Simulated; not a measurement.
# AgCs2F6Bi, r2SCAN: a self-consistent calculation at fixed positions

Program: an electronic-structure code (development build), plane waves with its own PAW datasets. The cell is a known structure type with other elements put in, then strained and with its atoms displaced. It was generated, and needn't be a real material.

## Input

Lengths are in Å, energies in eV and positions fractional. Keys for the starting density, mixing and convergence are left out.

```yaml
crystal:
  lattice:
    - [-0.021964, 4.804538, 4.849081]
    - [4.791023, 0.07143, 4.755687]
    - [4.913225, 4.833346, -0.050772]
  atoms:
    - { symbol: Ag, position: [0.507425, 0.51277, 0.473682] }
    - { symbol: Cs, position: [0.218994, 0.257558, 0.245682] }
    - { symbol: Cs, position: [0.796348, 0.749591, 0.743305] }
    - { symbol: F, position: [0.749225, 0.221366, 0.237956] }
    - { symbol: F, position: [0.227331, 0.755019, 0.247689] }
    - { symbol: F, position: [0.223219, 0.758838, 0.744948] }
    - { symbol: F, position: [0.789911, 0.196976, 0.771967] }
    - { symbol: F, position: [0.213717, 0.237197, 0.747971] }
    - { symbol: F, position: [0.783625, 0.767317, 0.247789] }
    - { symbol: Bi, position: [0.009702, 0.987154, 0.996204] }
kpoints:
  mp_grid: { grid: [3, 4, 3], shift: [0.5, 0.0, 0.0] }
magnetization:
  spin_polarized: false
scf:
  occupations: { method: cold, width: 0.0336 }
  lower_state_search: "off"
hamiltonian:
  pseudopotentials: { kind: paw }
  xc: r2scan
basis:
  ecutwfc: 500
```

## Result

- Free energy: -36252.1979 eV per cell, -3625.2198 eV per atom (its zero depends on the PAW datasets)
- Energy extrapolated to zero smearing: -36252.1979 eV per cell
- Valence electrons: 94
- k-points at the start of the run: 19
- Spin: not polarised

Electrons near each atom are the smooth valence density's integral over a sphere (radii in Å: Ag 1.40, Cs 1.40, F 0.96, Bi 1.40). The spheres may overlap, only waves up to 11 Å⁻¹ are summed, and the values aren't ionic charges.

| Atom | Electrons |
|---|---|
| Ag 1 | 17.72 |
| Cs 2 | 6.67 |
| Cs 3 | 6.68 |
| F 4 | 6.68 |
| F 5 | 6.71 |
| F 6 | 6.69 |
| F 7 | 6.72 |
| F 8 | 6.71 |
| F 9 | 6.72 |
| Bi 10 | 12.68 |

Long-wave Fourier components of the smooth valence density, as its integral over the cell times exp(-iG·r), in electrons:

| h k l | d, Å | Re | Im |
|---|---|---|---|
| 0 0 1 | 5.647 | -3.39 | -2.49 |
| 1 0 0 | 5.603 | 4.80 | -0.14 |
| 1 1 1 | 5.570 | -1.31 | 0.15 |
| 0 1 0 | 5.461 | 0.08 | 2.73 |
| 0 1 1 | 4.861 | 28.7 | 2.02 |
| 1 1 0 | 4.826 | 29.4 | 2.25 |
| 1 0 1 | 4.782 | 29.1 | 5.16 |
| 1 0 -1 | 3.477 | 18.3 | -4.56 |
| 1 1 2 | 3.445 | 18.0 | 0.92 |
| 2 1 1 | 3.413 | 19.1 | 2.55 |
| 0 1 -1 | 3.381 | 18.3 | -5.21 |
| 1 2 1 | 3.375 | 19.1 | -0.71 |
| 1 -1 0 | 3.374 | 18.9 | 1.21 |
| 0 1 2 | 2.964 | -7.41 | -2.44 |

This state isn't known to be the ground state.
